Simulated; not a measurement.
# PdS2Cr, r2SCAN with spin-orbit coupling: a self-consistent calculation at fixed positions

Program: an electronic-structure code (development build), plane waves with its own PAW datasets. The cell is a known structure type with other elements put in, then strained and with its atoms displaced. It was generated, and needn't be a real material.

## Input

Lengths are in Å, energies in eV and positions fractional. Keys for the starting density, mixing and convergence are left out.

```yaml
crystal:
  lattice:
    - [1.751717, 3.014634, -0.033764]
    - [-1.656288, 2.959539, -0.018429]
    - [-0.06189, -2.050501, 6.570996]
  atoms:
    - { symbol: Pd, position: [0.983406, 0.014108, 0.992157], spin: 1, spin_axis: [-0.00899, -0.29787, 0.95456] }
    - { symbol: S, position: [0.152824, 0.142468, 0.43976] }
    - { symbol: S, position: [0.243893, 0.284056, 0.779696] }
    - { symbol: Cr, position: [0.82712, 0.859274, 0.56915], spin: 3, spin_axis: [-0.00899, -0.29787, 0.95456] }
kpoints:
  mp_grid: { grid: [6, 6, 3], shift: [0.0, 0.5, 0.5] }
magnetization:
  noncollinear: true
  spin_orbit: true
scf:
  occupations: { method: fermi_dirac }
hamiltonian:
  pseudopotentials: { kind: paw_fr }
  xc: r2scan
basis:
  ecutwfc: 500
```

## Result

- Free energy: -12170.9729 eV per cell, -3042.7432 eV per atom (its zero depends on the PAW datasets)
- Energy extrapolated to zero smearing: -12170.9371 eV per cell
- Valence electrons: 44
- k-points at the start of the run: 108
- Spin: spinor wavefunctions
- Total spin moment of the cell: about (0.0, -0.7, 2.4) μB

Electrons near each atom are the smooth valence density's integral over a sphere (radii in Å: Pd 1.40, S 1.32, Cr 1.40). The spheres may overlap, only waves up to 11 Å⁻¹ are summed, and the values aren't ionic charges. The spin moments are the program's own, under a smooth weight round each atom that overlaps its neighbours', so an atom can show some of a neighbour's spin and they needn't add up to the total.

| Atom | Electrons | Spin moment (x, y, z), μB |
|---|---|---|
| Pd 1 | 17.29 | 0.00, 0.01, -0.01 |
| S 2 | 5.91 | 0.00, -0.05, 0.16 |
| S 3 | 5.78 | 0.00, 0.01, -0.02 |
| Cr 4 | 14.22 | -0.02, -0.68, 2.17 |

Long-wave Fourier components of the smooth valence density, as its integral over the cell times exp(-iG·r), in electrons:

| h k l | d, Å | Re | Im |
|---|---|---|---|
| 0 0 1 | 6.553 | 1.06 | 9.16 |
| 0 0 2 | 3.276 | 18.2 | -3.18 |
| 1 1 -1 | 2.959 | 20.0 | -2.14 |
| 1 0 0 | 2.959 | 17.4 | 4.87 |
| 0 1 0 | 2.887 | 18.1 | 1.88 |
| 1 0 -1 | 2.883 | 7.91 | -6.73 |
| 1 1 0 | 2.843 | 4.62 | 6.70 |
| 0 1 -1 | 2.799 | 5.72 | -7.97 |
| 1 1 -2 | 2.572 | 2.25 | 0.98 |
| 1 0 1 | 2.542 | 3.56 | -2.69 |
| 0 1 1 | 2.508 | 2.55 | -3.71 |
| 1 0 -2 | 2.404 | 5.67 | 7.28 |
| 1 1 1 | 2.358 | 8.41 | -7.07 |
| 0 1 -2 | 2.345 | 7.34 | 5.88 |

This state isn't known to be the ground state.
